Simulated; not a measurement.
# O4K4Ag4, r2SCAN: a self-consistent calculation at fixed positions

Program: an electronic-structure code (development build), plane waves with its own PAW datasets. The cell is strained, with displaced atoms. It was generated, and needn't be a real material.

## Input

Lengths are in Å, energies in eV and positions fractional. Keys for the starting density, mixing and convergence are left out.

```yaml
crystal:
  lattice:
    - [0.078789, 0.033904, 5.406552]
    - [4.829829, -4.811513, 2.744009]
    - [4.869074, 4.929547, -2.601006]
  atoms:
    - { symbol: O, position: [0.228174, 0.18781, 0.187237] }
    - { symbol: O, position: [0.557565, 0.197123, 0.814708] }
    - { symbol: O, position: [0.242079, 0.796281, 0.820052] }
    - { symbol: O, position: [0.932537, 0.815339, 0.208009] }
    - { symbol: K, position: [0.765878, 0.167799, 0.194902] }
    - { symbol: K, position: [0.048984, 0.189541, 0.782241] }
    - { symbol: K, position: [0.75357, 0.825777, 0.819341] }
    - { symbol: K, position: [0.462386, 0.823293, 0.1924] }
    - { symbol: Ag, position: [0.42202, 0.179763, 0.519387] }
    - { symbol: Ag, position: [0.377189, 0.50055, 0.781059] }
    - { symbol: Ag, position: [0.133812, 0.801834, 0.528507] }
    - { symbol: Ag, position: [0.082513, 0.502793, 0.18747] }
kpoints:
  mp_grid: { grid: [4, 3, 3], shift: [0.0, 0.0, 0.0] }
magnetization:
  spin_polarized: false
scf:
  occupations: { method: tetrahedron }
  lower_state_search: "off"
hamiltonian:
  pseudopotentials: { kind: paw }
  xc: r2scan
basis:
  ecutwfc: 500
```

## Result

- Free energy: -38859.0685 eV per cell, -3238.2557 eV per atom (its zero depends on the PAW datasets)
- Valence electrons: 136
- k-points at the start of the run: 19
- Spin: not polarised

Electrons near each atom are the smooth valence density's integral over a sphere (radii in Å: O 0.95, K 1.40, Ag 1.40). The spheres may overlap, only waves up to 11 Å⁻¹ are summed, and the values aren't ionic charges.

| Atom | Electrons |
|---|---|
| O 1 | 5.54 |
| O 2 | 5.62 |
| O 3 | 5.64 |
| O 4 | 5.58 |
| K 5 | 7.93 |
| K 6 | 7.89 |
| K 7 | 7.91 |
| K 8 | 7.93 |
| Ag 9 | 18.08 |
| Ag 10 | 18.24 |
| Ag 11 | 18.13 |
| Ag 12 | 18.06 |

Long-wave Fourier components of the smooth valence density, as the integral over the cell of the density times exp(-iG·r), in electrons:

| h k l | d, Å | Re | Im |
|---|---|---|---|
| 0 0 1 | 6.966 | -5.38 | 5.81 |
| 0 1 0 | 6.801 | 0.24 | 1.04 |
| 0 1 -1 | 4.886 | -14.5 | 1.43 |
| 0 1 1 | 4.847 | -13.9 | -0.34 |
| 1 1 0 | 4.780 | -0.50 | 34.6 |
| 1 0 0 | 4.754 | 0.61 | -35.2 |
| 1 1 -1 | 4.705 | 1.55 | -34.7 |
| 1 0 -1 | 4.663 | -2.14 | 36.7 |
| 0 0 2 | 3.483 | -28.1 | -12.2 |
| 1 1 1 | 3.459 | -10.2 | 13.8 |
| 1 0 1 | 3.456 | 11.5 | -6.65 |
| 0 2 0 | 3.401 | -20.5 | -2.69 |
| 1 2 0 | 3.400 | 1.35 | 8.34 |
| 1 2 -1 | 3.379 | 4.45 | -8.14 |

This state isn't known to be the ground state.
